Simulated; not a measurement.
# K2Cu2S8Ho4, PBE: a self-consistent calculation at fixed positions

Program: an electronic-structure code (development build), plane waves with its own PAW datasets. The cell matches entry 1533263 of the Crystallography Open Database, at 1.024 times its volume per atom.

## Input

Lengths are in Å, energies in eV and positions fractional. Keys for the starting density, mixing and convergence are left out.

```yaml
crystal:
  lattice:
    - [1.98441917, 6.71904639, 0.0]
    - [1.98441917, -6.71904639, 0.0]
    - [0.0, 0.0, -13.75628117]
  atoms:
    - { symbol: K, position: [0.10995, 0.89005, 0.75] }
    - { symbol: K, position: [0.89005, 0.10995, 0.25] }
    - { symbol: Cu, position: [0.8373, 0.1627, 0.75], spin: 1.0 }
    - { symbol: Cu, position: [0.1627, 0.8373, 0.25], spin: 1.0 }
    - { symbol: S, position: [0.26409, 0.73591, 0.38983] }
    - { symbol: S, position: [0.73591, 0.26409, 0.88983] }
    - { symbol: S, position: [0.73591, 0.26409, 0.61017] }
    - { symbol: S, position: [0.26409, 0.73591, 0.11017] }
    - { symbol: Ho, position: [0.3659, 0.6341, 0.93681], spin: 4.0 }
    - { symbol: Ho, position: [0.6341, 0.3659, 0.43681], spin: 4.0 }
    - { symbol: Ho, position: [0.6341, 0.3659, 0.06319], spin: 4.0 }
    - { symbol: Ho, position: [0.3659, 0.6341, 0.56319], spin: 4.0 }
    - { symbol: S, position: [0.43255, 0.56745, 0.75] }
    - { symbol: S, position: [0.56745, 0.43255, 0.25] }
    - { symbol: S, position: [0.0, 0.0, 0.0] }
    - { symbol: S, position: [0.0, 0.0, 0.5] }
kpoints:
  mp_grid: { grid: [5, 5, 2], shift: [0.5, 0.5, 0.0] }
magnetization:
  spin_polarized: true
scf:
  occupations: { method: fermi_dirac, width: 0.1452 }
hamiltonian:
  pseudopotentials: { kind: paw }
  xc: pbe
basis:
  ecutwfc: 420
```

## Result

- Free energy: -68845.4789 eV per cell, -4302.8424 eV per atom (its zero depends on the PAW datasets)
- Energy extrapolated to zero smearing: -68845.1464 eV per cell
- Valence electrons: 188
- k-points at the start of the run: 26 (the crystal's symmetry wasn't imposed)
- Spin: collinear
- Total spin moment of the cell: about 15.4 μB

Electrons near each atom are the smooth valence density's integral over a sphere (radii in Å: K 1.40, Cu 1.40, S 1.32, Ho 1.40). The spheres may overlap, only waves up to 11 Å⁻¹ are summed, and the values aren't ionic charges. The spin moments are the program's own, from other spheres that don't overlap.

| Atom | Electrons | Spin moment, μB |
|---|---|---|
| K 1 | 7.86 | 0.00 |
| K 2 | 7.86 | 0.00 |
| Cu 3 | 18.65 | 0.03 |
| Cu 4 | 18.65 | 0.03 |
| S 5 | 5.44 | 0.02 |
| S 6 | 5.44 | 0.02 |
| S 7 | 5.44 | 0.02 |
| S 8 | 5.44 | 0.02 |
| Ho 9 | 18.82 | 3.73 |
| Ho 10 | 18.82 | 3.73 |
| Ho 11 | 18.82 | 3.73 |
| Ho 12 | 18.82 | 3.73 |
| S 13 | 5.43 | 0.02 |
| S 14 | 5.43 | 0.02 |
| S 15 | 5.35 | 0.03 |
| S 16 | 5.35 | 0.03 |

Long-wave Fourier components of the smooth valence density, as its integral over the cell times exp(-iG·r), in electrons:

| h k l | d, Å | Re | Im |
|---|---|---|---|
| 0 0 2 | 6.878 | 5.29 | 0.00 |
| 1 -1 0 | 6.719 | -25.1 | 0.00 |
| 1 -1 1 | 6.037 | -49.9 | 0.00 |
| 1 -1 -1 | 6.037 | 49.9 | 0.00 |
| 1 -1 2 | 4.806 | 7.11 | 0.00 |
| 1 -1 -2 | 4.806 | 7.11 | 0.00 |
| 0 1 0 | 3.806 | -15.7 | 0.00 |
| 1 0 0 | 3.806 | -15.7 | 0.00 |
| 1 -1 3 | 3.788 | -32.7 | 0.00 |
| 1 -1 -3 | 3.788 | 32.7 | 0.00 |
| 0 1 1 | 3.668 | 7.85 | 0.00 |
| 0 1 -1 | 3.668 | -7.85 | 0.00 |
| 1 0 1 | 3.668 | -7.85 | 0.00 |
| 1 0 -1 | 3.668 | 7.85 | 0.00 |

A later search on this cell and these settings reached a state 1.9 meV per atom lower, so the state above isn't the ground state. An open f shell has many self-consistent states, and a run often ends in a higher one.
